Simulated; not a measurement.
# Ge4Pt4Te4, r2SCAN: a self-consistent calculation at fixed positions

Program: an electronic-structure code (development build), plane waves with its own PAW datasets. The cell is a known structure type with other elements put in, then strained and with its atoms displaced. It was generated, and needn't be a real material.

## Input

Lengths are in Å, energies in eV and positions fractional. Keys for the starting density, mixing and convergence are left out.

```yaml
crystal:
  lattice:
    - [6.4343, 0.014551, -0.006367]
    - [0.014689, 6.481236, -0.019499]
    - [-0.006343, -0.019242, 6.442577]
  atoms:
    - { symbol: Ge, position: [0.383843, 0.142973, 0.661668] }
    - { symbol: Ge, position: [0.607118, 0.849795, 0.115714] }
    - { symbol: Ge, position: [0.112906, 0.14337, 0.131356] }
    - { symbol: Ge, position: [0.903428, 0.879272, 0.60039] }
    - { symbol: Pt, position: [0.01554, 0.729322, 0.977466] }
    - { symbol: Pt, position: [0.011034, 0.249907, 0.471531] }
    - { symbol: Pt, position: [0.504025, 0.769556, 0.483778] }
    - { symbol: Pt, position: [0.532671, 0.269518, 0.982865] }
    - { symbol: Te, position: [0.59608, 0.401215, 0.364959] }
    - { symbol: Te, position: [0.368407, 0.605309, 0.869599] }
    - { symbol: Te, position: [0.865262, 0.372445, 0.892103] }
    - { symbol: Te, position: [0.12482, 0.623155, 0.365788] }
kpoints:
  mp_grid: { grid: [3, 3, 3], shift: [0.0, 0.0, 0.5] }
magnetization:
  spin_polarized: false
scf:
  occupations: { method: fermi_dirac }
  lower_state_search: "off"
hamiltonian:
  pseudopotentials: { kind: paw }
  xc: r2scan
basis:
  ecutwfc: 500
```

## Result

- Free energy: -95339.7525 eV per cell, -7944.9794 eV per atom (its zero depends on the PAW datasets)
- Energy extrapolated to zero smearing: -95339.7079 eV per cell
- Valence electrons: 192
- k-points at the start of the run: 14
- Spin: not polarised

Electrons near each atom are the smooth valence density's integral over a sphere (radii in Å: Ge 1.40, Pt 1.40, Te 1.40). The spheres may overlap, only waves up to 11 Å⁻¹ are summed, and the values aren't ionic charges.

| Atom | Electrons |
|---|---|
| Ge 1 | 12.78 |
| Ge 2 | 12.73 |
| Ge 3 | 12.83 |
| Ge 4 | 12.76 |
| Pt 5 | 17.08 |
| Pt 6 | 17.02 |
| Pt 7 | 17.03 |
| Pt 8 | 17.37 |
| Te 9 | 14.15 |
| Te 10 | 14.30 |
| Te 11 | 14.42 |
| Te 12 | 14.22 |

Long-wave Fourier components of the smooth valence density, as its integral over the cell times exp(-iG·r), in electrons:

| h k l | d, Å | Re | Im |
|---|---|---|---|
| 0 1 0 | 6.481 | -11.6 | -0.80 |
| 0 0 1 | 6.442 | 3.06 | -1.93 |
| 1 0 0 | 6.434 | -0.88 | -2.28 |
| 0 1 -1 | 4.583 | -8.82 | -5.86 |
| 1 1 0 | 4.577 | 5.56 | 0.29 |
| 1 0 -1 | 4.557 | -3.21 | 5.91 |
| 1 -1 0 | 4.556 | -0.16 | 1.03 |
| 0 1 1 | 4.556 | -4.76 | -1.35 |
| 1 0 1 | 4.548 | -0.75 | 0.68 |
| 1 1 -1 | 3.741 | 13.5 | 16.0 |
| 1 -1 1 | 3.725 | 1.97 | -22.9 |
| 1 1 1 | 3.721 | -7.14 | 17.0 |
| 1 -1 -1 | 3.715 | -18.1 | -17.5 |
| 0 2 0 | 3.240 | -47.1 | 2.39 |

This state isn't known to be the ground state.
